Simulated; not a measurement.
# K2TeBr6, r2SCAN: a self-consistent calculation at fixed positions

Program: an electronic-structure code (development build), plane waves with its own PAW datasets. The cell is disordered. It was generated, and needn't be a real material.

## Input

Lengths are in Å, energies in eV and positions fractional. Keys for the starting density, mixing and convergence are left out.

```yaml
crystal:
  lattice:
    - [6.936668, -0.023379, -0.01768]
    - [0.291278, 6.643581, -0.729258]
    - [-1.035006, 0.019494, 6.816458]
  atoms:
    - { symbol: K, position: [0.075523, 0.412908, 0.721231] }
    - { symbol: K, position: [0.867698, 0.924721, 0.206529] }
    - { symbol: Te, position: [0.409223, 0.156061, 0.406424] }
    - { symbol: Br, position: [0.671861, 0.500765, 0.35854] }
    - { symbol: Br, position: [0.311467, 0.72076, 0.450064] }
    - { symbol: Br, position: [0.192269, 0.923671, 0.857284] }
    - { symbol: Br, position: [0.53906, 0.16907, 0.858308] }
    - { symbol: Br, position: [0.552991, 0.611864, 0.858848] }
    - { symbol: Br, position: [0.05895, 0.406698, 0.217322] }
kpoints:
  mp_grid: { grid: [3, 3, 3], shift: [0.0, 0.0, 0.5] }
magnetization:
  spin_polarized: false
scf:
  occupations: { method: cold, width: 0.0292 }
  lower_state_search: "off"
hamiltonian:
  pseudopotentials: { kind: paw }
  xc: r2scan
basis:
  ecutwfc: 500
```

## Result

- Free energy: -26841.1589 eV per cell, -2982.3510 eV per atom (its zero depends on the PAW datasets)
- Energy extrapolated to zero smearing: -26841.1581 eV per cell
- Valence electrons: 76
- k-points at the start of the run: 14
- Spin: not polarised

Electrons near each atom are the smooth valence density's integral over a sphere (radii in Å: K 1.40, Te 1.40, Br 1.40). The spheres may overlap, only waves up to 11 Å⁻¹ are summed, and the values aren't ionic charges.

| Atom | Electrons |
|---|---|
| K 1 | 7.79 |
| K 2 | 7.79 |
| Te 3 | 13.74 |
| Br 4 | 5.95 |
| Br 5 | 5.93 |
| Br 6 | 5.99 |
| Br 7 | 5.89 |
| Br 8 | 5.92 |
| Br 9 | 6.00 |

Long-wave Fourier components of the smooth valence density, as its integral over the cell times exp(-iG·r), in electrons:

| h k l | d, Å | Re | Im |
|---|---|---|---|
| 1 0 0 | 6.854 | -8.55 | -10.1 |
| 0 0 1 | 6.775 | -7.82 | -5.95 |
| 0 1 0 | 6.646 | -0.24 | -8.06 |
| 1 0 -1 | 5.223 | 2.41 | 8.78 |
| 0 1 -1 | 5.020 | 3.53 | 10.5 |
| 1 1 0 | 4.829 | -9.12 | 1.60 |
| 1 -1 0 | 4.715 | -1.38 | -8.61 |
| 0 1 1 | 4.510 | 0.42 | 0.76 |
| 1 0 1 | 4.495 | 13.6 | 6.85 |
| 1 1 -1 | 4.323 | 0.49 | -3.58 |
| 1 -1 -1 | 3.920 | 7.91 | 12.4 |
| 1 -1 1 | 3.822 | 0.59 | 0.46 |
| 1 1 1 | 3.631 | 13.0 | 1.71 |
| 2 0 0 | 3.427 | 8.25 | 1.10 |

This state isn't known to be the ground state.
